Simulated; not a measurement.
# W4Lu2, a composed functional: a self-consistent calculation at fixed positions

Program: an electronic-structure code (development build), plane waves with its own PAW datasets. The cell is a known structure type with other elements put in, then strained and with its atoms displaced. It was generated, and needn't be a real material.

## Input

Lengths are in Å, energies in eV and positions fractional. Keys for the starting density, mixing and convergence are left out.

```yaml
crystal:
  lattice:
    - [0.028167, 4.044138, 3.874461]
    - [3.989626, 0.019276, 3.883352]
    - [3.942175, 4.005577, 0.066727]
  atoms:
    - { symbol: W, position: [0.673255, 0.584009, 0.637513] }
    - { symbol: W, position: [0.129439, 0.641997, 0.622354] }
    - { symbol: W, position: [0.60675, 0.649171, 0.092044] }
    - { symbol: W, position: [0.667359, 0.107413, 0.596061] }
    - { symbol: Lu, position: [0.986468, 0.965891, 0.99648] }
    - { symbol: Lu, position: [0.245802, 0.245749, 0.281778] }
kpoints:
  mp_grid: { grid: [2, 2, 2], shift: [0, 0, 0] }
magnetization:
  spin_polarized: false
scf:
  occupations: { method: gaussian, width: 0.2949 }
hamiltonian:
  pseudopotentials: { kind: paw }
  xc:
    exchange: hjs_pbesol
    correlation: pbesol
    exx: { coeff: 0.287, omega: 0.277 }
basis:
  ecutwfc: 420
```

## Result

The hybrid ran on the mesh above. Its free energy and density were then corrected to a 4×4×4 mesh, by adding the change that a PBEsol run showed between the two meshes.

- Free energy: -70474.2517 eV per cell, -11745.7086 eV per atom (its zero depends on the PAW datasets)
- Valence electrons: 106
- k-points at the start of the run: 8
- Spin: not polarised

Electrons near each atom are the smooth valence density's integral over a sphere (radii in Å: W 1.40, Lu 1.40). The spheres may overlap, only waves up to 11 Å⁻¹ are summed, and the values aren't ionic charges.

| Atom | Electrons |
|---|---|
| W 1 | 12.51 |
| W 2 | 12.50 |
| W 3 | 12.53 |
| W 4 | 12.49 |
| Lu 5 | 22.94 |
| Lu 6 | 22.92 |

Long-wave Fourier components of the smooth valence density, as its integral over the cell times exp(-iG·r), in electrons:

| h k l | d, Å | Re | Im |
|---|---|---|---|
| 1 1 1 | 4.590 | 9.62 | 11.0 |
| 0 1 0 | 4.559 | 7.30 | -1.08 |
| 1 0 0 | 4.544 | 10.3 | -1.81 |
| 0 0 1 | 4.485 | 2.59 | -4.54 |
| 1 0 1 | 4.015 | -7.26 | 5.78 |
| 0 1 1 | 3.951 | -2.69 | 7.77 |
| 1 1 0 | 3.845 | 1.13 | 4.54 |
| 1 -1 0 | 2.823 | 32.3 | -2.03 |
| 1 1 2 | 2.809 | 31.5 | -0.47 |
| 2 1 1 | 2.798 | 31.7 | 8.52 |
| 1 2 1 | 2.783 | 30.4 | 3.31 |
| 0 1 -1 | 2.756 | 32.0 | 10.9 |
| 1 0 -1 | 2.729 | 31.2 | 1.34 |
| 2 1 2 | 2.419 | 15.3 | -14.9 |

This state isn't known to be the ground state.
